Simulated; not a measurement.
# Sn4Cu4Gd3, PBE +U: a self-consistent calculation at fixed positions

Program: an electronic-structure code (development build), plane waves with its own PAW datasets. The cell is strained, with displaced atoms. It was generated, and needn't be a real material.

## Input

Lengths are in Å, energies in eV and positions fractional. Keys for the starting density, mixing and convergence are left out.

```yaml
crystal:
  lattice:
    - [-0.003035, 0.012833, 4.606205]
    - [-0.002886, -7.14574, -0.019924]
    - [7.57806, 3.569515, -2.298138]
  atoms:
    - { symbol: Sn, position: [0.534675, 0.810244, 0.004655] }
    - { symbol: Sn, position: [0.507227, 0.198209, 0.994106] }
    - { symbol: Cu, position: [0.35161, 0.17475, 0.662792] }
    - { symbol: Cu, position: [0.665695, 0.844342, 0.33869] }
    - { symbol: Cu, position: [0.350156, 0.503888, 0.656443] }
    - { symbol: Cu, position: [0.700952, 0.480882, 0.331049] }
    - { symbol: Gd, position: [0.021375, 0.51007, 0.013945] }
    - { symbol: Gd, position: [0.05077, 0.11671, 0.233985] }
    - { symbol: Gd, position: [0.894453, 0.867117, 0.741075] }
    - { symbol: Sn, position: [0.127713, 0.719307, 0.425637] }
    - { symbol: Sn, position: [0.801394, 0.2961, 0.582693] }
kpoints:
  mp_grid: { grid: [4, 3, 3], shift: [0.5, 0.0, 0.5] }
magnetization:
  spin_polarized: false
scf:
  occupations: { method: fermi_dirac }
hamiltonian:
  pseudopotentials: { kind: paw }
  xc: pbe
  hubbard:
    projectors: all-electron-ortho-atomic
    sites:
      - { species: Cu, l: d, u_eff: 2.56 }
      - { species: Gd, l: f, u_eff: 6.66 }
basis:
  ecutwfc: 420
```

## Result

- Free energy: -78571.5353 eV per cell, -7142.8668 eV per atom (its zero depends on the PAW datasets)
- Energy extrapolated to zero smearing: -78571.4421 eV per cell
- Valence electrons: 186
- k-points at the start of the run: 18
- Spin: not polarised

Electrons near each atom are the smooth valence density's integral over a sphere (radii in Å: Sn 1.40, Cu 1.40, Gd 1.40). The spheres may overlap, only waves up to 11 Å⁻¹ are summed, and the values aren't ionic charges.

| Atom | Electrons |
|---|---|
| Sn 1 | 12.44 |
| Sn 2 | 12.45 |
| Cu 3 | 18.50 |
| Cu 4 | 18.56 |
| Cu 5 | 18.49 |
| Cu 6 | 18.58 |
| Gd 7 | 15.98 |
| Gd 8 | 15.97 |
| Gd 9 | 15.91 |
| Sn 10 | 12.45 |
| Sn 11 | 12.32 |

Eigenvalues of the Hubbard occupation matrices (for one spin):

- Cu 3 3d: 0.97 0.98 0.98 0.99 0.99
- Cu 4 3d: 0.97 0.97 0.98 0.99 0.99
- Cu 5 3d: 0.97 0.98 0.98 0.99 0.99
- Cu 6 3d: 0.97 0.97 0.98 0.98 0.99
- Gd 7 4f: 0.00 0.00 0.00 0.98 0.98 0.98 0.99
- Gd 8 4f: 0.00 0.00 0.00 0.98 0.98 0.98 0.99
- Gd 9 4f: 0.00 0.00 0.00 0.98 0.98 0.99 0.99

Long-wave Fourier components of the smooth valence density, as the integral over the cell of the density times exp(-iG·r), in electrons:

| h k l | d, Å | Re | Im |
|---|---|---|---|
| 0 0 1 | 7.575 | -18.0 | -1.33 |
| 0 1 -1 | 6.465 | -6.34 | 1.05 |
| 0 1 0 | 6.461 | -8.32 | -0.61 |
| 1 0 -1 | 4.409 | -26.3 | 7.43 |
| 1 0 0 | 4.405 | -6.19 | 10.9 |
| 0 1 -2 | 4.126 | 19.4 | -1.00 |
| 0 1 1 | 4.122 | 20.6 | -1.26 |
| 1 -1 0 | 3.881 | 14.4 | -3.12 |
| 1 1 -1 | 3.862 | 18.3 | -1.82 |
| 0 0 2 | 3.788 | -11.1 | -7.53 |
| 0 2 -1 | 3.573 | 5.02 | 0.26 |
| 1 -1 -1 | 3.455 | -19.6 | 0.61 |
| 1 -1 1 | 3.453 | -9.89 | 12.1 |
| 1 1 -2 | 3.443 | -24.7 | 9.57 |

This state isn't known to be the ground state. Spin polarisation was switched off, and a magnetic state may lie much lower.
